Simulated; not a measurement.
# Mn2, LDA: a self-consistent calculation at fixed positions

Program: an electronic-structure code (development build), plane waves with its own PAW datasets. The cell is a known structure type with other elements put in, at an estimated volume. It was generated, and needn't be a real material.

## Input

Lengths are in Å, energies in eV and positions fractional. Keys for the starting density, mixing and convergence are left out.

```yaml
crystal:
  lattice:
    - [3.08497373, 0.0061795, -0.02522025]
    - [0.16647909, 2.85722871, 0.12600935]
    - [0.18285734, -0.10455409, 2.90253199]
  atoms:
    - { symbol: Mn, position: [0.994484339, 0.982973225, 0.006844856], spin: 3.58, spin_axis: [0.0, 0.0, 1.0] }
    - { symbol: Mn, position: [0.492455325, 0.485175407, 0.488837692], spin: 3.58, spin_axis: [0.86603, 0.0, 0.5] }
kpoints:
  mp_grid: { grid: [6, 6, 6], shift: [0.5, 0.5, 0.0] }
magnetization:
  noncollinear: true
  spin_orbit: false
scf:
  occupations: { method: fermi_dirac, width: 0.0461 }
hamiltonian:
  pseudopotentials: { kind: paw }
  xc: lda
basis:
  ecutwfc: 420
```

## Result

The moments were held by a constraint that the input above leaves out: spin_locking {"lock_directions": true}.

- Free energy: -7681.5376 eV per cell, -3840.7688 eV per atom (its zero depends on the PAW datasets)
- Energy extrapolated to zero smearing: -7681.5210 eV per cell
- Valence electrons: 30
- k-points at the start of the run: 108
- Spin: spinor wavefunctions
- Total spin moment of the cell: about (1.2, 0.0, 2.1) μB

Electrons near each atom are the smooth valence density's integral over a sphere (radii in Å: Mn 1.40). The spheres may overlap, only waves up to 11 Å⁻¹ are summed, and the values aren't ionic charges. The spin moments are the program's own, under a smooth weight round each atom that overlaps its neighbours', so an atom can show some of a neighbour's spin and they needn't add up to the total.

| Atom | Electrons | Spin moment (x, y, z), μB |
|---|---|---|
| Mn 1 | 14.69 | 0.02, 0.00, 1.31 |
| Mn 2 | 14.69 | 1.13, 0.00, 0.68 |

Long-wave Fourier components of the smooth valence density, as its integral over the cell times exp(-iG·r), in electrons:

| h k l | d, Å | Re | Im |
|---|---|---|---|
| 1 0 0 | 3.075 | 0.01 | -0.14 |
| 0 0 1 | 2.906 | 0.02 | -1.16 |
| 0 1 0 | 2.860 | -0.01 | 0.14 |
| 1 0 1 | 2.171 | 16.1 | 0.88 |
| 1 1 0 | 2.159 | 15.9 | 2.25 |
| 1 0 -1 | 2.057 | 15.2 | 0.42 |
| 0 1 1 | 2.047 | 15.1 | 1.72 |
| 1 -1 0 | 2.035 | 15.1 | -0.89 |
| 0 1 -1 | 2.030 | 15.0 | 1.30 |
| 1 1 1 | 1.771 | 0.11 | -0.72 |
| 1 1 -1 | 1.697 | -0.09 | 0.70 |
| 1 -1 1 | 1.691 | -0.04 | -0.85 |
| 1 -1 -1 | 1.644 | 0.04 | 0.50 |
| 2 0 0 | 1.538 | 10.7 | 0.88 |
